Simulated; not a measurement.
# Mg2H4, PBE: a self-consistent calculation at fixed positions

Program: an electronic-structure code (development build), plane waves with its own PAW datasets. The cell matches entry 2310000 of the Crystallography Open Database, at 0.976 times its volume per atom.

## Input

Lengths are in Å, energies in eV and positions fractional. Keys for the starting density, mixing and convergence are left out.

```yaml
crystal:
  lattice:
    - [4.524997, 0.0, 0.0]
    - [0.0, 4.524997, 0.0]
    - [0.0, 0.0, 2.996132]
  atoms:
    - { symbol: Mg, position: [0.0, 0.0, 0.0] }
    - { symbol: Mg, position: [0.5, 0.5, 0.5] }
    - { symbol: H, position: [0.3051, 0.3051, 0.0] }
    - { symbol: H, position: [0.1949, 0.8051, 0.5] }
    - { symbol: H, position: [0.6949, 0.6949, 0.0] }
    - { symbol: H, position: [0.8051, 0.1949, 0.5] }
kpoints:
  mp_grid: { grid: [4, 4, 6], shift: [0.0, 0.0, 0.0] }
magnetization:
  spin_polarized: false
scf:
  occupations: { method: fermi_dirac }
  lower_state_search: "off"
hamiltonian:
  pseudopotentials: { kind: paw }
  xc: pbe
basis:
  ecutwfc: 420
```

## Result

- Free energy: -3912.1841 eV per cell, -652.0307 eV per atom (its zero depends on the PAW datasets)
- Energy extrapolated to zero smearing: -3912.1841 eV per cell
- Valence electrons: 24
- k-points at the start of the run: 24
- Spin: not polarised

Electrons near each atom are the smooth valence density's integral over a sphere (radii in Å: Mg 1.40, H 0.66). The spheres may overlap, only waves up to 11 Å⁻¹ are summed, and the values aren't ionic charges.

| Atom | Electrons |
|---|---|
| Mg 1 | 9.07 |
| Mg 2 | 9.07 |
| H 3 | 0.70 |
| H 4 | 0.70 |
| H 5 | 0.70 |
| H 6 | 0.70 |

Long-wave Fourier components of the smooth valence density, as its integral over the cell times exp(-iG·r), in electrons:

| h k l | d, Å | Re | Im |
|---|---|---|---|
| 1 1 0 | 3.200 | 14.9 | 0.00 |
| 1 -1 0 | 3.200 | 14.9 | 0.00 |
| 0 1 1 | 2.498 | 12.0 | 0.00 |
| 0 1 -1 | 2.498 | 12.0 | 0.00 |
| 1 0 1 | 2.498 | 12.0 | 0.00 |
| 1 0 -1 | 2.498 | 12.0 | 0.00 |
| 0 2 0 | 2.263 | 10.6 | 0.00 |
| 2 0 0 | 2.263 | 10.6 | 0.00 |
| 1 1 1 | 2.187 | -2.08 | 0.00 |
| 1 1 -1 | 2.187 | -2.08 | 0.00 |
| 1 -1 1 | 2.187 | 2.08 | 0.00 |
| 1 -1 -1 | 2.187 | 2.08 | 0.00 |
| 1 2 0 | 2.024 | 1.25 | 0.00 |
| 1 -2 0 | 2.024 | -1.25 | 0.00 |

This state isn't known to be the ground state.
